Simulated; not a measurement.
# O2Sb4Ba4Mn4, PBE +U: a self-consistent calculation at fixed positions

Program: an electronic-structure code (development build), plane waves with its own PAW datasets. The cell is strained, with displaced atoms. It was generated, and needn't be a real material.

## Input

Lengths are in Å, energies in eV and positions fractional. Keys for the starting density, mixing and convergence are left out.

```yaml
crystal:
  lattice:
    - [4.559559, -0.065444, 0.033667]
    - [-2.336455, 4.134849, -0.034899]
    - [0.143245, -0.088758, 19.375705]
  atoms:
    - { symbol: O, position: [0.345153, 0.654815, 0.752536] }
    - { symbol: O, position: [0.65284, 0.324909, 0.250448] }
    - { symbol: Sb, position: [0.341961, 0.633608, 0.392012] }
    - { symbol: Sb, position: [0.674642, 0.326894, 0.88358] }
    - { symbol: Sb, position: [0.374784, 0.714595, 0.120708] }
    - { symbol: Sb, position: [0.668269, 0.354802, 0.61306] }
    - { symbol: Ba, position: [0.018065, 0.003705, 0.255494] }
    - { symbol: Ba, position: [0.950764, 0.975009, 0.755981] }
    - { symbol: Ba, position: [0.992565, 0.011977, 0.00036] }
    - { symbol: Ba, position: [0.049576, 0.034695, 0.495551] }
    - { symbol: Mn, position: [0.370968, 0.691593, 0.652807], spin: 4.5 }
    - { symbol: Mn, position: [0.727119, 0.366158, 0.158636], spin: 4.5 }
    - { symbol: Mn, position: [0.301579, 0.685735, 0.84601], spin: -4.5 }
    - { symbol: Mn, position: [0.695991, 0.356678, 0.357691], spin: -4.5 }
kpoints:
  mp_grid: { grid: [5, 5, 1], shift: [0.5, 0.5, 0.5] }
magnetization:
  spin_polarized: true
scf:
  occupations: { method: gaussian, width: 0.248 }
hamiltonian:
  pseudopotentials: { kind: paw }
  xc: pbe
  hubbard:
    projectors: all-electron-ortho-atomic
    sites:
      - { species: Mn, l: d, u_eff: 2.16 }
      - { species: O, l: p, u_eff: 1.95 }
basis:
  ecutwfc: 420
```

## Result

- Free energy: -66469.9962 eV per cell, -4747.8569 eV per atom (its zero depends on the PAW datasets)
- Energy extrapolated to zero smearing: -66469.9817 eV per cell
- Valence electrons: 172
- k-points at the start of the run: 13
- Spin: collinear
- Total spin moment of the cell: about 0.0 μB

Electrons near each atom are the smooth valence density's integral over a sphere (radii in Å: O 0.95, Sb 1.40, Ba 1.40, Mn 1.40). The spheres may overlap, only waves up to 11 Å⁻¹ are summed, and the values aren't ionic charges. The spin moments are the program's own, from other spheres that don't overlap.

| Atom | Electrons | Spin moment, μB |
|---|---|---|
| O 1 | 5.80 | -0.03 |
| O 2 | 5.77 | 0.03 |
| Sb 3 | 13.35 | 0.01 |
| Sb 4 | 13.32 | 0.00 |
| Sb 5 | 13.28 | -0.02 |
| Sb 6 | 13.26 | -0.02 |
| Ba 7 | 7.44 | 0.00 |
| Ba 8 | 7.48 | 0.00 |
| Ba 9 | 7.37 | 0.00 |
| Ba 10 | 7.41 | 0.00 |
| Mn 11 | 14.23 | 3.65 |
| Mn 12 | 14.55 | 3.41 |
| Mn 13 | 14.53 | -3.44 |
| Mn 14 | 14.14 | -3.80 |

Long-wave Fourier components of the smooth valence density, as its integral over the cell times exp(-iG·r), in electrons:

| h k l | d, Å | Re | Im |
|---|---|---|---|
| 0 0 1 | 19.374 | -2.19 | 0.13 |
| 0 0 2 | 9.687 | -23.3 | 2.52 |
| 0 0 3 | 6.458 | -4.99 | -1.96 |
| 0 0 4 | 4.843 | -49.4 | 4.98 |
| 0 1 0 | 4.101 | -30.5 | 3.17 |
| 1 -1 0 | 4.032 | -30.9 | 0.98 |
| 0 1 -1 | 4.019 | 23.5 | -0.28 |
| 0 1 1 | 4.005 | -12.5 | 5.25 |
| 1 -1 1 | 3.961 | -21.7 | -0.58 |
| 1 0 0 | 3.937 | -27.4 | 5.03 |
| 1 -1 -1 | 3.934 | 9.96 | 1.36 |
| 0 0 5 | 3.875 | 9.18 | -1.85 |
| 1 0 1 | 3.865 | 21.0 | -2.10 |
| 1 0 -1 | 3.852 | -13.7 | 4.55 |

This state isn't known to be the ground state.
